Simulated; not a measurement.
# H4Br3, PBE with spin-orbit coupling: a self-consistent calculation at fixed positions

Program: an electronic-structure code (development build), plane waves with its own PAW datasets. The cell is a crystal's, with a point defect. It was generated, and needn't be a real material.

## Input

Lengths are in Å, energies in eV and positions fractional. Keys for the starting density, mixing and convergence are left out.

```yaml
crystal:
  lattice:
    - [-5.440549, -0.107032, 5.925218]
    - [0.001626, -5.415943, 0.099628]
    - [2.644171, -0.055092, 2.894961]
  atoms:
    - { symbol: H, position: [0.460377, 0.825685, 0.073955] }
    - { symbol: H, position: [0.96465, 0.813509, 0.081667] }
    - { symbol: H, position: [0.03753, 0.320761, 0.911668] }
    - { symbol: H, position: [0.53065, 0.323478, 0.928735] }
    - { symbol: Br, position: [0.879565, 0.988594, 0.264361] }
    - { symbol: Br, position: [0.129936, 0.505892, 0.741871] }
    - { symbol: Br, position: [0.622454, 0.493904, 0.757054] }
kpoints:
  mp_grid: { grid: [3, 4, 5], shift: [0.0, 0.5, 0.0] }
magnetization:
  noncollinear: true
  spin_orbit: true
scf:
  occupations: { method: cold, width: 0.0464 }
hamiltonian:
  pseudopotentials: { kind: paw_fr }
  xc: pbe
basis:
  ecutwfc: 420
```

## Result

- Free energy: -8411.9988 eV per cell, -1201.7141 eV per atom (its zero depends on the PAW datasets)
- Energy extrapolated to zero smearing: -8411.9972 eV per cell
- Valence electrons: 25
- k-points at the start of the run: 30
- Spin: spinor wavefunctions, with every site's spin moment under 0.01 μB

Electrons near each atom are the smooth valence density's integral over a sphere (radii in Å: H 0.66, Br 1.40). The spheres may overlap, only waves up to 11 Å⁻¹ are summed, and the values aren't ionic charges.

| Atom | Electrons |
|---|---|
| H 1 | 0.45 |
| H 2 | 0.78 |
| H 3 | 0.74 |
| H 4 | 0.79 |
| Br 5 | 6.29 |
| Br 6 | 6.24 |
| Br 7 | 6.23 |

Long-wave Fourier components of the smooth valence density, as its integral over the cell times exp(-iG·r), in electrons:

| h k l | d, Å | Re | Im |
|---|---|---|---|
| 1 0 0 | 8.011 | 4.24 | 3.93 |
| 0 1 0 | 5.413 | -5.28 | 0.46 |
| 1 1 0 | 4.537 | 3.49 | 3.85 |
| 1 -1 0 | 4.436 | 3.47 | 2.95 |
| 2 0 0 | 4.006 | 2.74 | -4.12 |
| 0 0 1 | 3.905 | 2.12 | 4.06 |
| 1 0 1 | 3.637 | 2.15 | -2.78 |
| 1 0 -1 | 3.395 | -3.06 | 2.63 |
| 2 1 0 | 3.258 | -1.05 | 10.4 |
| 0 1 1 | 3.206 | 1.07 | -9.94 |
| 2 -1 0 | 3.183 | 1.52 | 9.77 |
| 0 1 -1 | 3.129 | -1.61 | 9.75 |
| 1 1 1 | 3.069 | 2.00 | -2.17 |
| 1 -1 1 | 2.971 | 1.63 | -2.54 |

A later search on this cell and these settings reached a state 100 meV per atom lower, so the state above isn't the ground state.
